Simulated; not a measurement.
# PbF2Br2, BLYP: a self-consistent calculation at fixed positions

Program: an electronic-structure code (development build), plane waves with its own PAW datasets. The cell is a crystal's, with a point defect. It was generated, and needn't be a real material.

## Input

Lengths are in Å, energies in eV and positions fractional. Keys for the starting density, mixing and convergence are left out.

```yaml
crystal:
  lattice:
    - [4.313831, 0.019187, -0.044774]
    - [0.019187, 4.288612, -0.011791]
    - [-0.0813, -0.02141, 7.850809]
  atoms:
    - { symbol: Pb, position: [0.491977, 0.023561, 0.808087] }
    - { symbol: F, position: [0.973635, 0.023512, 0.023457] }
    - { symbol: F, position: [0.426425, 0.543119, 0.970767] }
    - { symbol: Br, position: [0.988646, 0.490512, 0.632178] }
    - { symbol: Br, position: [0.47643, 0.039126, 0.372861] }
kpoints:
  mp_grid: { grid: [4, 4, 3], shift: [0.0, 0.5, 0.0] }
magnetization:
  spin_polarized: false
scf:
  occupations: { method: fermi_dirac }
  lower_state_search: "off"
hamiltonian:
  pseudopotentials: { kind: paw }
  xc: blyp
basis:
  ecutwfc: 420
```

## Result

- Free energy: -19144.3980 eV per cell, -3828.8796 eV per atom (its zero depends on the PAW datasets)
- Energy extrapolated to zero smearing: -19144.2195 eV per cell
- Valence electrons: 42
- k-points at the start of the run: 24
- Spin: not polarised

Electrons near each atom are the smooth valence density's integral over a sphere (radii in Å: Pb 1.40, F 0.96, Br 1.40). The spheres may overlap, only waves up to 11 Å⁻¹ are summed, and the values aren't ionic charges.

| Atom | Electrons |
|---|---|
| Pb 1 | 11.65 |
| F 2 | 6.51 |
| F 3 | 6.57 |
| Br 4 | 5.88 |
| Br 5 | 5.69 |

Long-wave Fourier components of the smooth valence density, as its integral over the cell times exp(-iG·r), in electrons:

| h k l | d, Å | Re | Im |
|---|---|---|---|
| 0 0 1 | 7.849 | 9.58 | 11.8 |
| 1 0 0 | 4.313 | -9.02 | -2.58 |
| 0 1 0 | 4.288 | 9.49 | -2.02 |
| 0 0 2 | 3.925 | 4.27 | 6.38 |
| 1 0 -1 | 3.813 | -2.96 | 3.03 |
| 0 1 -1 | 3.772 | 2.91 | 0.29 |
| 0 1 1 | 3.755 | 3.56 | 1.86 |
| 1 0 1 | 3.747 | -2.01 | -6.23 |
| 1 1 0 | 3.055 | -2.29 | 1.79 |
| 1 -1 0 | 3.028 | -3.49 | 2.80 |
| 1 0 -2 | 2.933 | 3.86 | 12.3 |
| 0 1 -2 | 2.903 | -5.29 | -4.97 |
| 0 1 2 | 2.888 | -4.44 | 7.83 |
| 1 0 2 | 2.873 | 7.63 | -14.2 |

This state isn't known to be the ground state.
